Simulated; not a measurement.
# Y4Pd12, r2SCAN: a self-consistent calculation at fixed positions

Program: an electronic-structure code (development build), plane waves with its own PAW datasets. The cell is a slab in vacuum. It was generated, and needn't be a real material.

## Input

Lengths are in Å, energies in eV and positions fractional. Keys for the starting density, mixing and convergence are left out.

```yaml
crystal:
  lattice:
    - [4.113824, 0.0, 0.0]
    - [-0.022927, 4.169457, 0.0]
    - [0.0, 0.0, 23.691623]
  atoms:
    - { symbol: "Y", position: [0.011151, 0.986271, 0.132404] }
    - { symbol: "Y", position: [0.029166, 0.995798, 0.303836] }
    - { symbol: "Y", position: [0.028312, 0.987286, 0.474436] }
    - { symbol: "Y", position: [0.049807, 0.978117, 0.6488] }
    - { symbol: Pd, position: [0.501554, 0.987581, 0.037837] }
    - { symbol: Pd, position: [0.512486, 0.016028, 0.215717] }
    - { symbol: Pd, position: [0.532686, 0.97798, 0.388783] }
    - { symbol: Pd, position: [0.546933, 0.969803, 0.565562] }
    - { symbol: Pd, position: [0.514464, 0.492223, 0.125484] }
    - { symbol: Pd, position: [0.526391, 0.49753, 0.300523] }
    - { symbol: Pd, position: [0.546364, 0.490506, 0.474987] }
    - { symbol: Pd, position: [0.569588, 0.467236, 0.646262] }
    - { symbol: Pd, position: [0.007779, 0.498431, 0.04024] }
    - { symbol: Pd, position: [0.027842, 0.488707, 0.216002] }
    - { symbol: Pd, position: [0.027306, 0.49384, 0.389268] }
    - { symbol: Pd, position: [0.035333, 0.475626, 0.563723] }
kpoints:
  mp_grid: { grid: [5, 4, 1], shift: [0.0, 0.5, 0.0] }
magnetization:
  spin_polarized: false
scf:
  occupations: { method: fermi_dirac }
  lower_state_search: "off"
hamiltonian:
  pseudopotentials: { kind: paw }
  xc: r2scan
basis:
  ecutwfc: 500
```

## Result

- Free energy: -99278.2401 eV per cell, -6204.8900 eV per atom (its zero depends on the PAW datasets)
- Energy extrapolated to zero smearing: -99278.1312 eV per cell
- Valence electrons: 260
- k-points at the start of the run: 10
- Spin: not polarised

Electrons near each atom are the smooth valence density's integral over a sphere (radii in Å: Y 1.40, Pd 1.40). The spheres may overlap, only waves up to 11 Å⁻¹ are summed, and the values aren't ionic charges.

| Atom | Electrons |
|---|---|
| Y 1 | 8.93 |
| Y 2 | 8.97 |
| Y 3 | 8.95 |
| Y 4 | 8.86 |
| Pd 5 | 17.11 |
| Pd 6 | 17.36 |
| Pd 7 | 17.36 |
| Pd 8 | 17.35 |
| Pd 9 | 17.30 |
| Pd 10 | 17.34 |
| Pd 11 | 17.33 |
| Pd 12 | 17.33 |
| Pd 13 | 17.13 |
| Pd 14 | 17.35 |
| Pd 15 | 17.35 |
| Pd 16 | 17.35 |

Long-wave Fourier components of the smooth valence density, as its integral over the cell times exp(-iG·r), in electrons:

| h k l | d, Å | Re | Im |
|---|---|---|---|
| 0 0 1 | 23.692 | -52.8 | -81.9 |
| 0 0 2 | 11.846 | 24.8 | -50.9 |
| 0 0 3 | 7.897 | 13.2 | 1.46 |
| 0 0 4 | 5.923 | -12.2 | -17.7 |
| 0 0 5 | 4.738 | 27.0 | -25.9 |
| 0 1 0 | 4.170 | -28.9 | -1.92 |
| 1 0 0 | 4.114 | -27.0 | 8.17 |
| 0 1 1 | 4.106 | 8.48 | 7.95 |
| 0 1 -1 | 4.106 | 8.52 | -7.34 |
| 1 0 1 | 4.053 | 4.07 | 0.58 |
| 1 0 -1 | 4.053 | 9.42 | -14.5 |
| 0 0 6 | 3.949 | -3.36 | -25.8 |
| 0 1 2 | 3.933 | -3.22 | 11.6 |
| 0 1 -2 | 3.933 | 3.52 | -4.08 |

This state isn't known to be the ground state.
